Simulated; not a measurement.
# Au4Na4O8, r2SCAN: a self-consistent calculation at fixed positions

Program: an electronic-structure code (development build), plane waves with its own PAW datasets. The cell is a known structure type with other elements put in, at an estimated volume. It was generated, and needn't be a real material.

## Input

Lengths are in Å, energies in eV and positions fractional. Keys for the starting density, mixing and convergence are left out.

```yaml
crystal:
  lattice:
    - [-0.065683, 6.206666, 3.116726]
    - [4.638762, 0.0, 3.116726]
    - [4.770129, 0.0, -3.116726]
  atoms:
    - { symbol: Au, position: [0.624, 0.688, 0.062] }
    - { symbol: Au, position: [0.376, 0.312, 0.938] }
    - { symbol: Na, position: [0.124, 0.438, 0.312] }
    - { symbol: Na, position: [0.876, 0.562, 0.688] }
    - { symbol: Au, position: [0.092, 0.954, 0.796] }
    - { symbol: Au, position: [0.908, 0.046, 0.204] }
    - { symbol: O, position: [0.624, 0.938, 0.272] }
    - { symbol: O, position: [0.624, 0.438, 0.852] }
    - { symbol: O, position: [0.376, 0.062, 0.728] }
    - { symbol: O, position: [0.376, 0.562, 0.148] }
    - { symbol: Na, position: [0.624, 0.188, 0.562] }
    - { symbol: Na, position: [0.376, 0.812, 0.438] }
    - { symbol: O, position: [0.125, 0.1685, 0.0435] }
    - { symbol: O, position: [0.125, 0.7065, 0.5815] }
    - { symbol: O, position: [0.875, 0.8315, 0.9565] }
    - { symbol: O, position: [0.875, 0.2935, 0.4185] }
kpoints:
  mp_grid: { grid: [3, 4, 4], shift: [0.5, 0.0, 0.5] }
magnetization:
  spin_polarized: false
scf:
  occupations: { method: fermi_dirac }
  lower_state_search: "off"
hamiltonian:
  pseudopotentials: { kind: paw }
  xc: r2scan
basis:
  ecutwfc: 500
```

## Result

- Free energy: -63144.3960 eV per cell, -3946.5248 eV per atom (its zero depends on the PAW datasets)
- Energy extrapolated to zero smearing: -63144.3067 eV per cell
- Valence electrons: 160
- k-points at the start of the run: 24
- Spin: not polarised

Electrons near each atom are the smooth valence density's integral over a sphere (radii in Å: Au 1.40, Na 1.40, O 0.95). The spheres may overlap, only waves up to 11 Å⁻¹ are summed, and the values aren't ionic charges.

| Atom | Electrons |
|---|---|
| Au 1 | 17.98 |
| Au 2 | 17.98 |
| Na 3 | 8.64 |
| Na 4 | 8.64 |
| Au 5 | 18.03 |
| Au 6 | 18.03 |
| O 7 | 5.64 |
| O 8 | 5.64 |
| O 9 | 5.64 |
| O 10 | 5.64 |
| Na 11 | 8.63 |
| Na 12 | 8.63 |
| O 13 | 5.66 |
| O 14 | 5.66 |
| O 15 | 5.66 |
| O 16 | 5.66 |

Long-wave Fourier components of the smooth valence density, as the integral over the cell of the density times exp(-iG·r), in electrons:

| h k l | d, Å | Re | Im |
|---|---|---|---|
| 1 0 0 | 6.207 | 4.12 | 0.00 |
| 0 0 1 | 4.833 | 22.9 | 0.00 |
| 1 0 -1 | 4.833 | -22.9 | 0.00 |
| 0 1 0 | 4.754 | 11.6 | 0.00 |
| 1 1 0 | 4.754 | 11.6 | 0.00 |
| 1 1 1 | 3.749 | -4.38 | 0.00 |
| 1 -1 -1 | 3.749 | 4.38 | 0.00 |
| 1 0 1 | 3.249 | 2.20 | 0.00 |
| 2 0 -1 | 3.249 | -2.20 | 0.00 |
| 1 -1 0 | 3.225 | 21.4 | 0.00 |
| 2 1 0 | 3.225 | 21.4 | 0.00 |
| 2 0 0 | 3.103 | 10.5 | 0.00 |
| 0 1 -1 | 2.785 | -2.93 | 0.00 |
| 2 1 -1 | 2.785 | 2.93 | 0.00 |

This state isn't known to be the ground state.
